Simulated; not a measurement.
# Sr2O6W, r2SCAN: a self-consistent calculation at fixed positions

Program: an electronic-structure code (development build), plane waves with its own PAW datasets. The cell is a crystal's, with a point defect. It was generated, and needn't be a real material.

## Input

Lengths are in Å, energies in eV and positions fractional. Keys for the starting density, mixing and convergence are left out.

```yaml
crystal:
  lattice:
    - [-0.162339, 5.360087, -0.096263]
    - [5.590979, -0.162339, 0.165255]
    - [2.586239, 2.673483, -4.097755]
  atoms:
    - { symbol: Sr, position: [0.75293, 0.251058, 0.501638] }
    - { symbol: Sr, position: [0.258699, 0.745271, 0.499173] }
    - { symbol: O, position: [0.272012, 0.270447, 0.448398] }
    - { symbol: O, position: [0.721801, 0.728129, 0.542642] }
    - { symbol: W, position: [0.496437, 0.492067, 0.004978] }
    - { symbol: O, position: [0.213864, 0.29493, 0.996957] }
    - { symbol: O, position: [0.276795, 0.780951, 0.00463] }
    - { symbol: O, position: [0.790274, 0.714407, 0.990775] }
    - { symbol: O, position: [0.71871, 0.219661, 0.989396] }
kpoints:
  mp_grid: { grid: [4, 4, 5], shift: [0.5, 0.5, 0.0] }
magnetization:
  spin_polarized: false
scf:
  occupations: { method: fermi_dirac, width: 0.0488 }
  lower_state_search: "off"
hamiltonian:
  pseudopotentials: { kind: paw }
  xc: r2scan
basis:
  ecutwfc: 500
```

## Result

- Free energy: -20922.8388 eV per cell, -2324.7599 eV per atom (its zero depends on the PAW datasets)
- Energy extrapolated to zero smearing: -20922.7908 eV per cell
- Valence electrons: 70
- k-points at the start of the run: 40
- Spin: not polarised

Electrons near each atom are the smooth valence density's integral over a sphere (radii in Å: Sr 1.40, O 0.95, W 1.40). The spheres may overlap, only waves up to 11 Å⁻¹ are summed, and the values aren't ionic charges.

| Atom | Electrons |
|---|---|
| Sr 1 | 8.02 |
| Sr 2 | 8.02 |
| O 3 | 5.75 |
| O 4 | 5.68 |
| W 5 | 13.67 |
| O 6 | 5.68 |
| O 7 | 5.55 |
| O 8 | 5.63 |
| O 9 | 5.60 |

Long-wave Fourier components of the smooth valence density, as its integral over the cell times exp(-iG·r), in electrons:

| h k l | d, Å | Re | Im |
|---|---|---|---|
| 0 1 0 | 4.752 | -12.4 | -0.47 |
| 1 0 1 | 4.559 | -11.3 | 0.01 |
| 0 1 1 | 4.498 | -11.5 | -0.24 |
| 1 0 0 | 4.422 | -11.0 | -0.30 |
| 0 0 1 | 4.125 | 7.72 | 0.06 |
| 1 -1 0 | 3.977 | 6.14 | 0.48 |
| 1 1 1 | 3.754 | 6.42 | 1.54 |
| 1 -1 1 | 2.964 | 6.60 | -1.14 |
| 1 1 0 | 2.799 | 6.31 | 0.54 |
| 0 2 1 | 2.788 | 8.62 | 0.97 |
| 1 -1 -1 | 2.772 | 5.71 | -0.38 |
| 1 1 2 | 2.754 | 5.79 | -0.76 |
| 2 0 1 | 2.675 | 7.58 | -0.41 |
| 0 1 -1 | 2.526 | -3.02 | -0.49 |

This state isn't known to be the ground state.
